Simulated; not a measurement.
# BiHgO2, Hartree-Fock: a self-consistent calculation at fixed positions

Program: an electronic-structure code (development build), plane waves with its own PAW datasets. The cell is a known structure type with other elements put in, then strained and with its atoms displaced. It was generated, and needn't be a real material.

## Input

Lengths are in Å, energies in eV and positions fractional. Keys for the starting density, mixing and convergence are left out.

```yaml
crystal:
  lattice:
    - [3.171757, 1.867848, 0.006765]
    - [3.195097, -1.907962, 0.010681]
    - [0.121384, 0.00579, -6.304319]
  atoms:
    - { symbol: Bi, position: [0.957665, 0.906635, 0.006412] }
    - { symbol: Hg, position: [0.458278, 0.498163, 0.47418] }
    - { symbol: O, position: [0.322801, 0.297162, 0.222464] }
    - { symbol: O, position: [0.639127, 0.7127, 0.780724] }
kpoints:
  mp_grid: { grid: [3, 3, 2], shift: [0, 0, 0] }
magnetization:
  spin_polarized: false
scf:
  occupations: { method: fermi_dirac, width: 0.0103 }
hamiltonian:
  pseudopotentials: { kind: paw }
  xc: hf
basis:
  ecutwfc: 420
```

## Result

The hybrid ran on the mesh above. Its free energy and density were then corrected to a 6×6×3 mesh, by adding the change that a PBE run showed between the two meshes.

- Free energy: -27054.4769 eV per cell, -6763.6192 eV per atom (its zero depends on the PAW datasets)
- Valence electrons: 47
- k-points at the start of the run: 10
- Spin: not polarised

Electrons near each atom are the smooth valence density's integral over a sphere (radii in Å: Bi 1.40, Hg 1.40, O 0.95). The spheres may overlap, only waves up to 11 Å⁻¹ are summed, and the values aren't ionic charges.

| Atom | Electrons |
|---|---|
| Bi 1 | 12.46 |
| Hg 2 | 18.63 |
| O 3 | 5.76 |
| O 4 | 5.65 |

Long-wave Fourier components of the smooth valence density, as its integral over the cell times exp(-iG·r), in electrons:

| h k l | d, Å | Re | Im |
|---|---|---|---|
| 0 0 1 | 6.305 | -2.91 | -3.33 |
| 0 1 0 | 3.265 | -8.74 | 4.56 |
| 1 0 0 | 3.230 | -9.85 | -1.88 |
| 1 1 0 | 3.183 | 11.7 | 9.05 |
| 0 0 2 | 3.152 | 11.6 | 3.61 |
| 0 1 1 | 2.908 | 9.59 | 6.33 |
| 0 1 -1 | 2.892 | 26.2 | 2.38 |
| 1 0 1 | 2.886 | 10.2 | 5.72 |
| 1 0 -1 | 2.863 | 25.5 | 4.26 |
| 1 1 1 | 2.860 | -0.34 | 0.59 |
| 1 1 -1 | 2.823 | -14.6 | 3.64 |
| 0 1 2 | 2.276 | -4.86 | -0.41 |
| 1 0 2 | 2.267 | -1.00 | -4.11 |
| 0 1 -2 | 2.260 | -0.33 | 6.33 |

This state isn't known to be the ground state.
